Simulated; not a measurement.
# Mn8Tb4, PBE: a self-consistent calculation at fixed positions

Program: an electronic-structure code (development build), plane waves with its own PAW datasets. The cell matches entry 1539369 of the Crystallography Open Database, at 1.035 times its volume per atom.

## Input

Lengths are in Å, energies in eV and positions fractional. Keys for the starting density, mixing and convergence are left out.

```yaml
crystal:
  lattice:
    - [0.0, 7.73893668, 7.73893668]
    - [3.86946834, 0.0, 3.86946834]
    - [3.86946834, 3.86946834, 0.0]
  atoms:
    - { symbol: Mn, position: [0.3125, 0.625, 0.625], spin: 4.5 }
    - { symbol: Mn, position: [0.8125, 0.625, 0.625], spin: -4.5 }
    - { symbol: Mn, position: [0.0625, 0.625, 0.625], spin: 4.5 }
    - { symbol: Mn, position: [0.5625, 0.625, 0.625], spin: -4.5 }
    - { symbol: Mn, position: [0.3125, 0.625, 0.125], spin: 4.5 }
    - { symbol: Mn, position: [0.8125, 0.625, 0.125], spin: -4.5 }
    - { symbol: Mn, position: [0.3125, 0.125, 0.625], spin: 4.5 }
    - { symbol: Mn, position: [0.8125, 0.125, 0.625], spin: -4.5 }
    - { symbol: Tb, position: [0.0, 0.0, 0.0], spin: 6.0 }
    - { symbol: Tb, position: [0.5, 0.0, 0.0], spin: -6.0 }
    - { symbol: Tb, position: [0.125, 0.25, 0.25], spin: 6.0 }
    - { symbol: Tb, position: [0.625, 0.25, 0.25], spin: -6.0 }
kpoints:
  mp_grid: { grid: [2, 4, 4], shift: [0.5, 0.0, 0.0] }
magnetization:
  spin_polarized: true
scf:
  occupations: { method: cold, width: 0.0683 }
hamiltonian:
  pseudopotentials: { kind: paw }
  xc: pbe
basis:
  ecutwfc: 420
```

## Result

- Free energy: -70963.7881 eV per cell, -5913.6490 eV per atom (its zero depends on the PAW datasets)
- Energy extrapolated to zero smearing: -70963.7865 eV per cell
- Valence electrons: 196
- k-points at the start of the run: 16 (the crystal's symmetry wasn't imposed)
- Spin: collinear
- Total spin moment of the cell: about 23.7 μB

Electrons near each atom are the smooth valence density's integral over a sphere (radii in Å: Mn 1.40, Tb 1.40). The spheres may overlap, only waves up to 11 Å⁻¹ are summed, and the values aren't ionic charges. The spin moments are the program's own, from other spheres that don't overlap.

| Atom | Electrons | Spin moment, μB |
|---|---|---|
| Mn 1 | 14.29 | 3.04 |
| Mn 2 | 14.29 | 3.03 |
| Mn 3 | 14.29 | 3.05 |
| Mn 4 | 14.29 | 3.04 |
| Mn 5 | 14.28 | -3.15 |
| Mn 6 | 14.28 | -3.14 |
| Mn 7 | 14.28 | -3.14 |
| Mn 8 | 14.28 | -3.14 |
| Tb 9 | 16.80 | 5.95 |
| Tb 10 | 16.80 | 5.95 |
| Tb 11 | 16.80 | 5.95 |
| Tb 12 | 16.80 | 5.95 |

Long-wave Fourier components of the smooth valence density, as its integral over the cell times exp(-iG·r), in electrons:

| h k l | d, Å | Re | Im |
|---|---|---|---|
| 0 1 0 | 4.468 | -6.07 | 6.07 |
| 2 0 0 | 4.468 | -6.06 | 6.06 |
| 0 0 1 | 4.468 | -6.07 | 6.07 |
| 2 1 1 | 4.468 | -6.05 | -6.05 |
| 0 1 1 | 3.869 | 0.00 | -0.03 |
| 0 1 -1 | 2.736 | 42.7 | 0.00 |
| 2 0 -1 | 2.736 | 42.6 | 0.00 |
| 2 2 1 | 2.736 | 42.5 | 0.00 |
| 2 -1 0 | 2.736 | 42.6 | 0.00 |
| 4 1 1 | 2.736 | 42.6 | 0.00 |
| 2 1 2 | 2.736 | 42.6 | 0.00 |
| 0 2 1 | 2.333 | 42.7 | 42.7 |
| 2 1 -1 | 2.333 | 42.7 | -42.7 |
| 2 2 0 | 2.333 | 42.7 | 42.7 |

A later search on this cell and these settings reached a state 2.0 meV per atom lower, so the state above isn't the ground state. An open f shell has many self-consistent states, and a run often ends in a higher one.
